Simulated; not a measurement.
# Sb4Al2Hg, a composed functional: a self-consistent calculation at fixed positions

Program: an electronic-structure code (development build), plane waves with its own PAW datasets. The cell is a known structure type with other elements put in, at an estimated volume, with no exact symmetry. It was generated, and needn't be a real material.

## Input

Lengths are in Å, energies in eV and positions fractional. Keys for the starting density, mixing and convergence are left out.

```yaml
crystal:
  lattice:
    - [0.04337449, 5.81927041, 0.01378532]
    - [5.78399466, 0.04337449, 0.04641806]
    - [2.87055376, 2.91851383, -5.42215678]
  atoms:
    - { symbol: Sb, position: [0.3995, 0.385706, 0.738249] }
    - { symbol: Sb, position: [0.564154, 0.136307, 0.263257] }
    - { symbol: Sb, position: [0.870755, 0.866389, 0.734431] }
    - { symbol: Sb, position: [0.151295, 0.621208, 0.257345] }
    - { symbol: Al, position: [0.72693, 0.228512, 0.512987] }
    - { symbol: Al, position: [0.531637, 0.48569, 0.991006] }
    - { symbol: Hg, position: [0.958578, 0.974362, 0.024823] }
kpoints:
  mp_grid: { grid: [4, 4, 4], shift: [0.5, 0.5, 0.5] }
magnetization:
  spin_polarized: false
scf:
  occupations: { method: fermi_dirac }
  lower_state_search: "off"
hamiltonian:
  pseudopotentials: { kind: paw }
  xc: { exchange: { rpbe: 0.8, b88: 0.2 }, correlation: pbesol }
basis:
  ecutwfc: 420
```

## Result

- Free energy: -40950.0795 eV per cell, -5850.0114 eV per atom (its zero depends on the PAW datasets)
- Energy extrapolated to zero smearing: -40950.0108 eV per cell
- Valence electrons: 86
- k-points at the start of the run: 32
- Spin: not polarised

Electrons near each atom are the smooth valence density's integral over a sphere (radii in Å: Sb 1.40, Al 1.40, Hg 1.40). The spheres may overlap, only waves up to 11 Å⁻¹ are summed, and the values aren't ionic charges.

| Atom | Electrons |
|---|---|
| Sb 1 | 13.34 |
| Sb 2 | 13.49 |
| Sb 3 | 13.40 |
| Sb 4 | 13.20 |
| Al 5 | 2.58 |
| Al 6 | 2.92 |
| Hg 7 | 18.89 |

Long-wave Fourier components of the smooth valence density, as its integral over the cell times exp(-iG·r), in electrons:

| h k l | d, Å | Re | Im |
|---|---|---|---|
| 0 0 1 | 5.452 | 13.1 | -2.42 |
| 1 0 0 | 5.143 | 8.63 | 2.86 |
| 0 1 0 | 5.143 | 13.2 | 1.05 |
| 1 0 1 | 5.124 | 8.83 | 2.67 |
| 0 1 1 | 5.076 | 12.7 | 1.37 |
| 1 1 1 | 4.133 | 14.6 | 3.80 |
| 1 -1 0 | 4.072 | 16.4 | -2.87 |
| 1 1 0 | 3.317 | 13.5 | 43.3 |
| 1 -1 1 | 3.275 | 13.0 | 36.2 |
| 1 1 2 | 3.271 | 15.8 | -35.8 |
| 1 -1 -1 | 3.250 | 15.1 | -33.1 |
| 0 1 -1 | 3.099 | 12.5 | 4.79 |
| 1 0 -1 | 3.089 | 16.7 | 2.56 |
| 1 0 2 | 3.076 | 16.9 | 1.61 |

This state isn't known to be the ground state.
